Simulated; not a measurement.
# GaTb, a composed functional: a self-consistent calculation at fixed positions

Program: an electronic-structure code (development build), plane waves with its own PAW datasets. The cell is a known structure type with other elements put in, at an estimated volume. It was generated, and needn't be a real material.

## Input

Lengths are in Å, energies in eV and positions fractional. Keys for the starting density, mixing and convergence are left out.

```yaml
crystal:
  lattice:
    - [0.0, 2.925339, 2.925339]
    - [2.925339, 0.0, 2.925339]
    - [2.925339, 2.925339, 0.0]
  atoms:
    - { symbol: Ga, position: [0.0, 0.0, 0.0] }
    - { symbol: Tb, position: [0.5, 0.5, 0.5] }
kpoints:
  mp_grid: { grid: [5, 5, 5], shift: [0.0, 0.0, 0.0] }
magnetization:
  spin_polarized: false
scf:
  occupations: { method: gaussian, width: 0.0316 }
  lower_state_search: "off"
hamiltonian:
  pseudopotentials: { kind: paw }
  xc: { exchange: { slater: 0.16, b88: 0.84 }, correlation: pbe }
basis:
  ecutwfc: 420
```

## Result

- Free energy: -13691.7617 eV per cell, -6845.8809 eV per atom (its zero depends on the PAW datasets)
- Energy extrapolated to zero smearing: -13691.7430 eV per cell
- Valence electrons: 32
- k-points at the start of the run: 10
- Spin: not polarised

Electrons near each atom are the smooth valence density's integral over a sphere (radii in Å: Ga 1.40, Tb 1.40). The spheres may overlap, only waves up to 11 Å⁻¹ are summed, and the values aren't ionic charges.

| Atom | Electrons |
|---|---|
| Ga 1 | 12.07 |
| Tb 2 | 16.92 |

Long-wave Fourier components of the smooth valence density, as its integral over the cell times exp(-iG·r), in electrons:

| h k l | d, Å | Re | Im |
|---|---|---|---|
| 0 0 1 | 3.378 | -2.97 | 0.00 |
| 0 1 0 | 3.378 | -2.97 | 0.00 |
| 1 0 0 | 3.378 | -2.97 | 0.00 |
| 1 1 1 | 3.378 | -2.97 | 0.00 |
| 0 1 1 | 2.925 | 20.3 | 0.00 |
| 1 0 1 | 2.925 | 20.3 | 0.00 |
| 1 1 0 | 2.925 | 20.3 | 0.00 |
| 0 1 -1 | 2.068 | 15.2 | 0.00 |
| 1 0 -1 | 2.068 | 15.2 | 0.00 |
| 1 1 2 | 2.068 | 15.2 | 0.00 |
| 1 2 1 | 2.068 | 15.2 | 0.00 |
| 1 -1 0 | 2.068 | 15.2 | 0.00 |
| 2 1 1 | 2.068 | 15.2 | 0.00 |
| 0 1 2 | 1.764 | -0.21 | 0.00 |

A later search on this cell and these settings reached a state 2.4 meV per atom lower, so the state above isn't the ground state.
